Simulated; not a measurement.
# MgAu2, r2SCAN with spin-orbit coupling: a self-consistent calculation at fixed positions

Program: an electronic-structure code (development build), plane waves with its own PAW datasets. The cell is a known structure type with other elements put in, at an estimated volume. It was generated, and needn't be a real material.

## Input

Lengths are in Å, energies in eV and positions fractional. Keys for the starting density, mixing and convergence are left out.

```yaml
crystal:
  lattice:
    - [3.334654, 0.0, 0.0]
    - [-1.667327, 2.8879, 0.0]
    - [0.0, 0.0, 5.501288]
  atoms:
    - { symbol: Mg, position: [0.0, 0.0, 0.0] }
    - { symbol: Au, position: [0.33333, 0.66667, 0.25] }
    - { symbol: Au, position: [0.66667, 0.33333, 0.75] }
kpoints:
  mp_grid: { grid: [6, 6, 3], shift: [0.0, 0.0, 0.5] }
magnetization:
  noncollinear: true
  spin_orbit: true
scf:
  occupations: { method: fermi_dirac }
hamiltonian:
  pseudopotentials: { kind: paw_fr }
  xc: r2scan
basis:
  ecutwfc: 500
```

## Result

- Free energy: -28202.0039 eV per cell, -9400.6680 eV per atom (its zero depends on the PAW datasets)
- Energy extrapolated to zero smearing: -28201.9927 eV per cell
- Valence electrons: 48
- k-points at the start of the run: 17
- Spin: spinor wavefunctions, with every site's spin moment under 0.01 μB

Electrons near each atom are the smooth valence density's integral over a sphere (radii in Å: Mg 1.40, Au 1.40). The spheres may overlap, only waves up to 11 Å⁻¹ are summed, and the values aren't ionic charges.

| Atom | Electrons |
|---|---|
| Mg 1 | 10.26 |
| Au 2 | 18.00 |
| Au 3 | 18.00 |

Long-wave Fourier components of the smooth valence density, as the integral over the cell of the density times exp(-iG·r), in electrons:

| h k l | d, Å | Re | Im |
|---|---|---|---|
| 0 0 1 | 5.501 | 8.84 | 0.00 |
| 0 1 0 | 2.888 | -4.32 | 0.00 |
| 1 0 0 | 2.888 | -4.32 | 0.00 |
| 1 -1 0 | 2.888 | -4.32 | 0.00 |
| 0 0 2 | 2.751 | -14.8 | 0.00 |
| 0 1 1 | 2.557 | 23.8 | 0.00 |
| 0 1 -1 | 2.557 | -10.8 | 0.00 |
| 1 0 1 | 2.557 | -10.8 | 0.00 |
| 1 0 -1 | 2.557 | 23.8 | 0.00 |
| 1 -1 1 | 2.557 | 23.8 | 0.00 |
| 1 -1 -1 | 2.557 | -10.8 | 0.00 |
| 1 0 2 | 1.992 | 12.6 | 0.00 |
| 1 0 -2 | 1.992 | 12.8 | 0.00 |
| 1 -1 2 | 1.992 | 12.8 | 0.00 |

This state isn't known to be the ground state.
